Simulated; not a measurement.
# MnF6Cs2K, PBE with spin-orbit coupling: a self-consistent calculation at fixed positions

Program: an electronic-structure code (development build), plane waves with its own PAW datasets. The cell is a known structure type with other elements put in, at an estimated volume. It was generated, and needn't be a real material.

## Input

Lengths are in Å, energies in eV and positions fractional. Keys for the starting density, mixing and convergence are left out.

```yaml
crystal:
  lattice:
    - [0.0, 4.481028, 4.481028]
    - [4.481028, 0.0, 4.481028]
    - [4.481028, 4.481028, 0.0]
  atoms:
    - { symbol: Mn, position: [0.0, 0.0, 0.0] }
    - { symbol: F, position: [0.7843, 0.2157, 0.2157] }
    - { symbol: F, position: [0.2157, 0.7843, 0.2157] }
    - { symbol: F, position: [0.2157, 0.7843, 0.7843] }
    - { symbol: F, position: [0.7843, 0.2157, 0.7843] }
    - { symbol: F, position: [0.2157, 0.2157, 0.7843] }
    - { symbol: F, position: [0.7843, 0.7843, 0.2157] }
    - { symbol: Cs, position: [0.25, 0.25, 0.25] }
    - { symbol: Cs, position: [0.75, 0.75, 0.75] }
    - { symbol: K, position: [0.5, 0.5, 0.5] }
kpoints:
  mp_grid: { grid: [4, 4, 4], shift: [0.0, 0.0, 0.0] }
magnetization:
  noncollinear: true
  spin_orbit: true
scf:
  occupations: { method: cold, width: 0.1301 }
hamiltonian:
  pseudopotentials: { kind: paw_fr }
  xc: pbe
basis:
  ecutwfc: 420
```

## Result

- Free energy: -21645.7731 eV per cell, -2164.5773 eV per atom (its zero depends on the PAW datasets)
- Energy extrapolated to zero smearing: -21645.7493 eV per cell
- Valence electrons: 84
- k-points at the start of the run: 8
- Spin: spinor wavefunctions, with every site's spin moment under 0.01 μB

Electrons near each atom are the smooth valence density's integral over a sphere (radii in Å: Mn 1.40, F 0.96, Cs 1.40, K 1.40). The spheres may overlap, only waves up to 11 Å⁻¹ are summed, and the values aren't ionic charges.

| Atom | Electrons |
|---|---|
| Mn 1 | 15.25 |
| F 2 | 6.70 |
| F 3 | 6.70 |
| F 4 | 6.70 |
| F 5 | 6.70 |
| F 6 | 6.70 |
| F 7 | 6.70 |
| Cs 8 | 6.70 |
| Cs 9 | 6.70 |
| K 10 | 7.91 |

Long-wave Fourier components of the smooth valence density, as its integral over the cell times exp(-iG·r), in electrons:

| h k l | d, Å | Re | Im |
|---|---|---|---|
| 0 0 1 | 5.174 | 14.1 | 0.00 |
| 0 1 0 | 5.174 | 14.1 | 0.00 |
| 1 0 0 | 5.174 | 14.1 | 0.00 |
| 1 1 1 | 5.174 | 14.1 | 0.00 |
| 0 1 1 | 4.481 | 22.2 | 0.00 |
| 1 0 1 | 4.481 | 22.2 | 0.00 |
| 1 1 0 | 4.481 | 22.2 | 0.00 |
| 0 1 -1 | 3.169 | 13.2 | 0.00 |
| 1 0 -1 | 3.169 | 13.2 | 0.00 |
| 1 1 2 | 3.169 | 13.2 | 0.00 |
| 1 2 1 | 3.169 | 13.2 | 0.00 |
| 1 -1 0 | 3.169 | 13.2 | 0.00 |
| 2 1 1 | 3.169 | 13.2 | 0.00 |
| 0 1 2 | 2.702 | 3.18 | 0.00 |

A later search on this cell and these settings reached a state 156 meV per atom lower, so the state above isn't the ground state.
